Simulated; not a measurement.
# Sb4Cu2Lu2, PBE: a self-consistent calculation at fixed positions

Program: an electronic-structure code (development build), plane waves with its own PAW datasets. The cell is a known structure type with other elements put in, at an estimated volume. It was generated, and needn't be a real material.

## Input

Lengths are in Å, energies in eV and positions fractional. Keys for the starting density, mixing and convergence are left out.

```yaml
crystal:
  lattice:
    - [2.870502, 2.901491, 0.0]
    - [2.870502, -2.901491, 0.0]
    - [0.0, 0.0, -10.520204]
  atoms:
    - { symbol: Sb, position: [0.25, 0.25, 0.0] }
    - { symbol: Sb, position: [0.75, 0.75, 0.0] }
    - { symbol: Cu, position: [0.25, 0.25, 0.5] }
    - { symbol: Cu, position: [0.75, 0.75, 0.5] }
    - { symbol: Lu, position: [0.25, 0.75, 0.76584] }
    - { symbol: Lu, position: [0.75, 0.25, 0.23416] }
    - { symbol: Sb, position: [0.25, 0.75, 0.3414] }
    - { symbol: Sb, position: [0.75, 0.25, 0.6586] }
kpoints:
  mp_grid: { grid: [5, 5, 2], shift: [0.0, 0.0, 0.0] }
magnetization:
  spin_polarized: false
scf:
  occupations: { method: methfessel_paxton, width: 0.0135 }
  lower_state_search: "off"
hamiltonian:
  pseudopotentials: { kind: paw }
  xc: pbe
basis:
  ecutwfc: 420
```

## Result

- Free energy: -68656.6383 eV per cell, -8582.0798 eV per atom (its zero depends on the PAW datasets)
- Energy extrapolated to zero smearing: -68656.6383 eV per cell
- Valence electrons: 148
- k-points at the start of the run: 18
- Spin: not polarised

Electrons near each atom are the smooth valence density's integral over a sphere (radii in Å: Sb 1.40, Cu 1.40, Lu 1.40). The spheres may overlap, only waves up to 11 Å⁻¹ are summed, and the values aren't ionic charges.

| Atom | Electrons |
|---|---|
| Sb 1 | 13.31 |
| Sb 2 | 13.31 |
| Cu 3 | 18.54 |
| Cu 4 | 18.54 |
| Lu 5 | 22.84 |
| Lu 6 | 22.84 |
| Sb 7 | 13.36 |
| Sb 8 | 13.36 |

Long-wave Fourier components of the smooth valence density, as the integral over the cell of the density times exp(-iG·r), in electrons:

| h k l | d, Å | Re | Im |
|---|---|---|---|
| 0 0 1 | 10.520 | -19.3 | 0.00 |
| 0 0 2 | 5.260 | 6.65 | 0.00 |
| 0 1 1 | 3.805 | -20.6 | 0.00 |
| 0 1 -1 | 3.805 | 20.6 | 0.00 |
| 1 0 1 | 3.805 | 20.6 | 0.00 |
| 1 0 -1 | 3.805 | -20.6 | 0.00 |
| 0 0 3 | 3.507 | -2.36 | 0.00 |
| 0 1 2 | 3.224 | -24.3 | 0.00 |
| 0 1 -2 | 3.224 | 24.3 | 0.00 |
| 1 0 2 | 3.224 | 24.3 | 0.00 |
| 1 0 -2 | 3.224 | -24.3 | 0.00 |
| 1 -1 0 | 2.901 | -4.85 | 0.00 |
| 1 1 0 | 2.870 | 4.74 | 0.00 |
| 1 -1 1 | 2.797 | -5.60 | 0.00 |

This state isn't known to be the ground state.
